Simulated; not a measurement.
# CuO2Ca2Cl2, r2SCAN: a self-consistent calculation at fixed positions

Program: an electronic-structure code (development build), plane waves with its own PAW datasets. The cell is a known structure type with other elements put in, then strained and with its atoms displaced. It was generated, and needn't be a real material.

## Input

Lengths are in Å, energies in eV and positions fractional. Keys for the starting density, mixing and convergence are left out.

```yaml
crystal:
  lattice:
    - [0.016111, 3.846265, 0.069055]
    - [3.790222, 0.016111, -0.018023]
    - [1.943315, 1.777359, -8.405841]
  atoms:
    - { symbol: Cu, position: [0.996601, 0.987496, 0.002726], spin: 1.0 }
    - { symbol: O, position: [0.491322, 0.010283, 0.9911] }
    - { symbol: O, position: [0.975315, 0.498911, 0.00911] }
    - { symbol: Ca, position: [0.426923, 0.386991, 0.179743] }
    - { symbol: Ca, position: [0.581475, 0.626879, 0.820473] }
    - { symbol: Cl, position: [0.195817, 0.147157, 0.662291] }
    - { symbol: Cl, position: [0.827918, 0.83737, 0.343983] }
kpoints:
  mp_grid: { grid: [5, 5, 2], shift: [0.0, 0.0, 0.0] }
magnetization:
  spin_polarized: true
scf:
  occupations: { method: tetrahedron }
hamiltonian:
  pseudopotentials: { kind: paw }
  xc: r2scan
basis:
  ecutwfc: 500
```

## Result

- Free energy: -13589.5735 eV per cell, -1941.3676 eV per atom (its zero depends on the PAW datasets)
- Valence electrons: 65
- k-points at the start of the run: 26
- Spin: collinear
- Total spin moment of the cell: about 0.4 μB

Electrons near each atom are the smooth valence density's integral over a sphere (radii in Å: Cu 1.40, O 0.95, Ca 1.40, Cl 1.28). The spheres may overlap, only waves up to 11 Å⁻¹ are summed, and the values aren't ionic charges. The spin moments are the program's own, from other spheres that don't overlap.

| Atom | Electrons | Spin moment, μB |
|---|---|---|
| Cu 1 | 19.43 | 0.30 |
| O 2 | 5.76 | 0.06 |
| O 3 | 5.77 | 0.06 |
| Ca 4 | 8.48 | 0.00 |
| Ca 5 | 8.50 | 0.00 |
| Cl 6 | 6.24 | 0.00 |
| Cl 7 | 6.23 | 0.00 |

Long-wave Fourier components of the smooth valence density, as the integral over the cell of the density times exp(-iG·r), in electrons:

| h k l | d, Å | Re | Im |
|---|---|---|---|
| 0 0 1 | 8.427 | 30.6 | -0.18 |
| 0 0 2 | 4.213 | 13.8 | -0.39 |
| 1 0 0 | 3.778 | 7.73 | 0.89 |
| 1 0 1 | 3.719 | 10.3 | -0.20 |
| 0 1 1 | 3.705 | 7.05 | 1.84 |
| 0 1 0 | 3.690 | 11.2 | 1.53 |
| 1 0 -1 | 3.228 | 7.46 | 2.04 |
| 0 1 2 | 3.156 | 6.38 | 1.36 |
| 0 1 -1 | 3.128 | 10.6 | -0.14 |
| 1 0 2 | 3.120 | 9.55 | 0.01 |
| 0 0 3 | 2.809 | 18.4 | -1.09 |
| 1 1 1 | 2.711 | 21.5 | -0.49 |
| 1 -1 0 | 2.687 | 20.9 | -2.47 |
| 1 1 0 | 2.595 | 5.67 | 0.56 |

This state isn't known to be the ground state.
